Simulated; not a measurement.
# Fe2Cr4I8, PBE: a self-consistent calculation at fixed positions

Program: an electronic-structure code (development build), plane waves with its own PAW datasets. The cell is a known structure type with other elements put in, then strained and with its atoms displaced. It was generated, and needn't be a real material.

## Input

Lengths are in Å, energies in eV and positions fractional. Keys for the starting density, mixing and convergence are left out.

```yaml
crystal:
  lattice:
    - [4.23473, -0.050984, 0.030634]
    - [2.201508, -6.978562, 0.129593]
    - [-0.103584, 0.234133, -14.100113]
  atoms:
    - { symbol: Fe, position: [0.102939, 0.783231, 0.736602] }
    - { symbol: Fe, position: [0.889402, 0.242172, 0.251828] }
    - { symbol: Cr, position: [0.405459, 0.247453, 0.92194] }
    - { symbol: Cr, position: [0.618626, 0.741809, 0.441153] }
    - { symbol: Cr, position: [0.622808, 0.74865, 0.077789] }
    - { symbol: Cr, position: [0.377172, 0.261841, 0.572531] }
    - { symbol: I, position: [0.976246, 0.999093, 0.001751] }
    - { symbol: I, position: [0.986736, 0.993991, 0.508984] }
    - { symbol: I, position: [0.461023, 0.067915, 0.744602] }
    - { symbol: I, position: [0.568766, 0.936861, 0.24813] }
    - { symbol: I, position: [0.280321, 0.466219, 0.390879] }
    - { symbol: I, position: [0.73398, 0.5244, 0.879449] }
    - { symbol: I, position: [0.743692, 0.54534, 0.611777] }
    - { symbol: I, position: [0.24625, 0.481619, 0.113921] }
kpoints:
  mp_grid: { grid: [5, 3, 2], shift: [0.0, 0.5, 0.5] }
magnetization:
  spin_polarized: false
scf:
  occupations: { method: gaussian, width: 0.0246 }
  lower_state_search: "off"
hamiltonian:
  pseudopotentials: { kind: paw }
  xc: pbe
basis:
  ecutwfc: 420
```

## Result

- Free energy: -82558.9982 eV per cell, -5897.0713 eV per atom (its zero depends on the PAW datasets)
- Energy extrapolated to zero smearing: -82558.9854 eV per cell
- Valence electrons: 224
- k-points at the start of the run: 15
- Spin: not polarised

Electrons near each atom are the smooth valence density's integral over a sphere (radii in Å: Fe 1.40, Cr 1.40, I 1.40). The spheres may overlap, only waves up to 11 Å⁻¹ are summed, and the values aren't ionic charges.

| Atom | Electrons |
|---|---|
| Fe 1 | 14.97 |
| Fe 2 | 14.92 |
| Cr 3 | 12.88 |
| Cr 4 | 12.91 |
| Cr 5 | 12.92 |
| Cr 6 | 12.91 |
| I 7 | 15.06 |
| I 8 | 15.07 |
| I 9 | 15.05 |
| I 10 | 15.03 |
| I 11 | 15.04 |
| I 12 | 15.02 |
| I 13 | 15.05 |
| I 14 | 15.03 |

Long-wave Fourier components of the smooth valence density, as its integral over the cell times exp(-iG·r), in electrons:

| h k l | d, Å | Re | Im |
|---|---|---|---|
| 0 0 1 | 14.093 | -3.65 | 2.50 |
| 0 0 2 | 7.047 | 10.5 | -7.02 |
| 0 1 0 | 6.949 | 0.98 | 1.60 |
| 0 1 -1 | 6.315 | 3.85 | -4.41 |
| 0 1 1 | 6.153 | -1.28 | 0.26 |
| 0 1 -2 | 5.031 | -17.7 | 6.13 |
| 0 1 2 | 4.869 | -2.06 | -0.22 |
| 0 0 3 | 4.698 | -3.11 | 1.96 |
| 1 1 0 | 4.077 | -14.8 | 6.47 |
| 1 0 0 | 4.023 | -14.7 | 7.08 |
| 0 1 -3 | 3.952 | -44.3 | -2.17 |
| 1 1 -1 | 3.941 | 3.23 | 0.15 |
| 1 1 1 | 3.892 | -1.97 | 1.54 |
| 1 0 -1 | 3.873 | -4.26 | 3.24 |

This state isn't known to be the ground state.
